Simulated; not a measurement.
# Ag2Te4Ga2, revPBE: a self-consistent calculation at fixed positions

Program: an electronic-structure code (development build), plane waves with its own PAW datasets. The cell is disordered. It was generated, and needn't be a real material.

## Input

Lengths are in Å, energies in eV and positions fractional. Keys for the starting density, mixing and convergence are left out.

```yaml
crystal:
  lattice:
    - [6.891993, 0.425845, 0.957598]
    - [1.458719, 6.133178, 1.092776]
    - [0.398261, -1.018188, 6.169183]
  atoms:
    - { symbol: Ag, position: [0.077502, 0.040197, 0.459802] }
    - { symbol: Ag, position: [0.614009, 0.208551, 0.791268] }
    - { symbol: Te, position: [0.671505, 0.33727, 0.27434] }
    - { symbol: Te, position: [0.9211, 0.848624, 0.057971] }
    - { symbol: Te, position: [0.57079, 0.827971, 0.47681] }
    - { symbol: Te, position: [0.466507, 0.762218, 0.999939] }
    - { symbol: Ga, position: [0.219187, 0.423087, 0.208731] }
    - { symbol: Ga, position: [0.233561, 0.57187, 0.660971] }
kpoints:
  mp_grid: { grid: [3, 3, 3], shift: [0.0, 0.5, 0.5] }
magnetization:
  spin_polarized: false
scf:
  occupations: { method: fermi_dirac, width: 0.0663 }
  lower_state_search: "off"
hamiltonian:
  pseudopotentials: { kind: paw }
  xc: revpbe
basis:
  ecutwfc: 420
```

## Result

- Free energy: -50709.6013 eV per cell, -6338.7002 eV per atom (its zero depends on the PAW datasets)
- Energy extrapolated to zero smearing: -50709.5759 eV per cell
- Valence electrons: 128
- k-points at the start of the run: 14
- Spin: not polarised

Electrons near each atom are the smooth valence density's integral over a sphere (radii in Å: Ag 1.40, Te 1.40, Ga 1.40). The spheres may overlap, only waves up to 11 Å⁻¹ are summed, and the values aren't ionic charges.

| Atom | Electrons |
|---|---|
| Ag 1 | 17.79 |
| Ag 2 | 17.81 |
| Te 3 | 13.90 |
| Te 4 | 13.95 |
| Te 5 | 13.90 |
| Te 6 | 13.90 |
| Ga 7 | 11.57 |
| Ga 8 | 11.57 |

Long-wave Fourier components of the smooth valence density, as the integral over the cell of the density times exp(-iG·r), in electrons:

| h k l | d, Å | Re | Im |
|---|---|---|---|
| 1 0 0 | 6.514 | -14.9 | 2.10 |
| 0 0 1 | 6.150 | -4.37 | -9.70 |
| 0 1 0 | 6.085 | 8.47 | 4.30 |
| 1 1 0 | 5.343 | 22.1 | 14.5 |
| 1 0 1 | 4.965 | -5.81 | -3.87 |
| 0 1 -1 | 4.399 | -7.59 | 4.50 |
| 1 1 1 | 4.311 | -16.0 | 19.0 |
| 0 1 1 | 4.256 | -8.27 | 12.3 |
| 1 0 -1 | 4.101 | -6.77 | 20.5 |
| 1 -1 0 | 3.889 | 0.45 | 14.0 |
| 1 1 -1 | 3.803 | 10.9 | 13.4 |
| 1 -1 1 | 3.506 | -5.89 | -23.7 |
| 2 1 0 | 3.330 | 6.00 | 17.1 |
| 2 0 0 | 3.257 | 6.83 | -33.3 |

This state isn't known to be the ground state.
